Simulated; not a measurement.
# S4Cr2Cu2, r2SCAN +U: a self-consistent calculation at fixed positions

Program: an electronic-structure code (development build), plane waves with its own PAW datasets. The cell matches entry 1537383 of the Crystallography Open Database, at 0.990 times its volume per atom.

## Input

Lengths are in Å, energies in eV and positions fractional. Keys for the starting density, mixing and convergence are left out.

```yaml
crystal:
  lattice:
    - [0.0, 2.00900712, 12.53574203]
    - [-1.73985736, -1.00451352, 12.53574203]
    - [1.73985736, -1.00451352, 12.53574203]
  atoms:
    - { symbol: S, position: [0.13, 0.13, 0.13] }
    - { symbol: S, position: [0.63, 0.63, 0.63] }
    - { symbol: Cr, position: [0.43, 0.43, 0.43], spin: 3.0 }
    - { symbol: Cr, position: [0.93, 0.93, 0.93], spin: 3.0 }
    - { symbol: S, position: [0.065, 0.065, 0.065] }
    - { symbol: S, position: [0.565, 0.565, 0.565] }
    - { symbol: Cu, position: [0.0, 0.0, 0.0], spin: 1.0 }
    - { symbol: Cu, position: [0.5, 0.5, 0.5], spin: 1.0 }
kpoints:
  mp_grid: { grid: [6, 6, 6], shift: [0.0, 0.0, 0.0] }
magnetization:
  spin_polarized: true
scf:
  occupations: { method: fermi_dirac }
hamiltonian:
  pseudopotentials: { kind: paw }
  xc: r2scan
  hubbard:
    projectors: all-electron-ortho-atomic
    sites:
      - { species: Cr, l: d, u_eff: 1.38 }
      - { species: Cu, l: d, u_eff: 5.56 }
basis:
  ecutwfc: 500
```

## Result

- Free energy: -23650.9211 eV per cell, -2956.3651 eV per atom (its zero depends on the PAW datasets)
- Energy extrapolated to zero smearing: -23650.8998 eV per cell
- Valence electrons: 90
- k-points at the start of the run: 32
- Spin: collinear
- Total spin moment of the cell: about 6.0 μB

Electrons near each atom are the smooth valence density's integral over a sphere (radii in Å: S 1.32, Cr 1.40, Cu 1.40). The spheres may overlap, only waves up to 11 Å⁻¹ are summed, and the values aren't ionic charges. The spin moments are the program's own, from other spheres that don't overlap.

| Atom | Electrons | Spin moment, μB |
|---|---|---|
| S 1 | 5.69 | -0.09 |
| S 2 | 5.69 | -0.09 |
| Cr 3 | 13.73 | 2.86 |
| Cr 4 | 13.73 | 2.86 |
| S 5 | 5.57 | -0.17 |
| S 6 | 5.57 | -0.17 |
| Cu 7 | 18.46 | 0.00 |
| Cu 8 | 18.46 | 0.00 |

Long-wave Fourier components of the smooth valence density, as its integral over the cell times exp(-iG·r), in electrons:

| h k l | d, Å | Re | Im |
|---|---|---|---|
| 2 2 2 | 6.268 | 7.73 | 15.4 |
| 4 4 4 | 3.134 | 35.9 | -8.62 |
| 1 0 1 | 2.976 | 44.3 | 5.42 |
| 1 1 0 | 2.976 | 44.3 | 5.42 |
| 0 1 1 | 2.976 | 44.3 | 5.42 |
| 1 1 2 | 2.870 | 20.1 | 13.7 |
| 2 1 1 | 2.870 | 20.1 | 13.7 |
| 1 2 1 | 2.870 | 20.1 | 13.7 |
| 3 2 3 | 2.537 | 11.4 | -6.52 |
| 3 3 2 | 2.537 | 11.4 | -6.52 |
| 2 3 3 | 2.537 | 11.4 | -6.52 |
| 4 3 3 | 2.352 | 18.3 | -15.3 |
| 3 3 4 | 2.352 | 18.3 | -15.3 |
| 3 4 3 | 2.352 | 18.3 | -15.3 |

This state isn't known to be the ground state.
